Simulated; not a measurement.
# Eu3NdGa4In4, a composed functional: a self-consistent calculation at fixed positions

Program: an electronic-structure code (development build), plane waves with its own PAW datasets. The cell is a crystal's, with a point defect. It was generated, and needn't be a real material.

## Input

Lengths are in Å, energies in eV and positions fractional. Keys for the starting density, mixing and convergence are left out.

```yaml
crystal:
  lattice:
    - [4.429268, 0.08384, 0.058586]
    - [-2.142026, 3.812157, 0.004894]
    - [0.233955, 0.157639, 18.063824]
  atoms:
    - { symbol: Eu, position: [0.993853, 0.012031, 0.002749] }
    - { symbol: Eu, position: [0.01588, 0.992238, 0.498864] }
    - { symbol: Eu, position: [0.976514, 0.997137, 0.249159] }
    - { symbol: Nd, position: [0.971518, 0.975283, 0.750696] }
    - { symbol: Ga, position: [0.665839, 0.344554, 0.167144] }
    - { symbol: Ga, position: [0.363435, 0.649648, 0.650593] }
    - { symbol: Ga, position: [0.66219, 0.33012, 0.333363] }
    - { symbol: Ga, position: [0.341188, 0.677635, 0.836049] }
    - { symbol: In, position: [0.334404, 0.654777, 0.116668] }
    - { symbol: In, position: [0.664151, 0.308897, 0.6182] }
    - { symbol: In, position: [0.330069, 0.658899, 0.385819] }
    - { symbol: In, position: [0.682614, 0.332308, 0.884282] }
kpoints:
  mp_grid: { grid: [5, 5, 1], shift: [0.0, 0.5, 0.0] }
magnetization:
  spin_polarized: false
scf:
  occupations: { method: fermi_dirac }
  lower_state_search: "off"
hamiltonian:
  pseudopotentials: { kind: paw }
  xc: { exchange: rpw86, correlation: pbe }
basis:
  ecutwfc: 420
```

## Result

- Free energy: -71699.1326 eV per cell, -5974.9277 eV per atom (its zero depends on the PAW datasets)
- Energy extrapolated to zero smearing: -71698.1507 eV per cell
- Valence electrons: 169
- k-points at the start of the run: 13
- Spin: not polarised

Electrons near each atom are the smooth valence density's integral over a sphere (radii in Å: Eu 1.40, Nd 1.40, Ga 1.40, In 1.40). The spheres may overlap, only waves up to 11 Å⁻¹ are summed, and the values aren't ionic charges.

| Atom | Electrons |
|---|---|
| Eu 1 | 14.66 |
| Eu 2 | 14.68 |
| Eu 3 | 14.80 |
| Nd 4 | 11.55 |
| Ga 5 | 12.16 |
| Ga 6 | 12.16 |
| Ga 7 | 12.14 |
| Ga 8 | 12.15 |
| In 9 | 11.64 |
| In 10 | 11.70 |
| In 11 | 11.62 |
| In 12 | 11.63 |

Long-wave Fourier components of the smooth valence density, as its integral over the cell times exp(-iG·r), in electrons:

| h k l | d, Å | Re | Im |
|---|---|---|---|
| 0 0 1 | 18.057 | -0.79 | -4.07 |
| 0 0 2 | 9.029 | -13.9 | -1.23 |
| 0 0 3 | 6.019 | -0.93 | 5.85 |
| 0 0 4 | 4.514 | -16.7 | -1.65 |
| 1 0 0 | 3.901 | 2.58 | 4.06 |
| 0 1 0 | 3.852 | 3.79 | 0.03 |
| 1 0 1 | 3.838 | 9.57 | -1.81 |
| 1 0 -1 | 3.789 | -5.96 | 6.57 |
| 0 1 1 | 3.780 | -9.87 | -2.66 |
| 1 -1 0 | 3.777 | 6.21 | 3.64 |
| 0 1 -1 | 3.754 | 9.66 | 0.49 |
| 1 -1 1 | 3.707 | -9.92 | -1.97 |
| 1 -1 -1 | 3.687 | 9.09 | 4.76 |
| 1 0 2 | 3.623 | 11.1 | -4.24 |

This state isn't known to be the ground state.
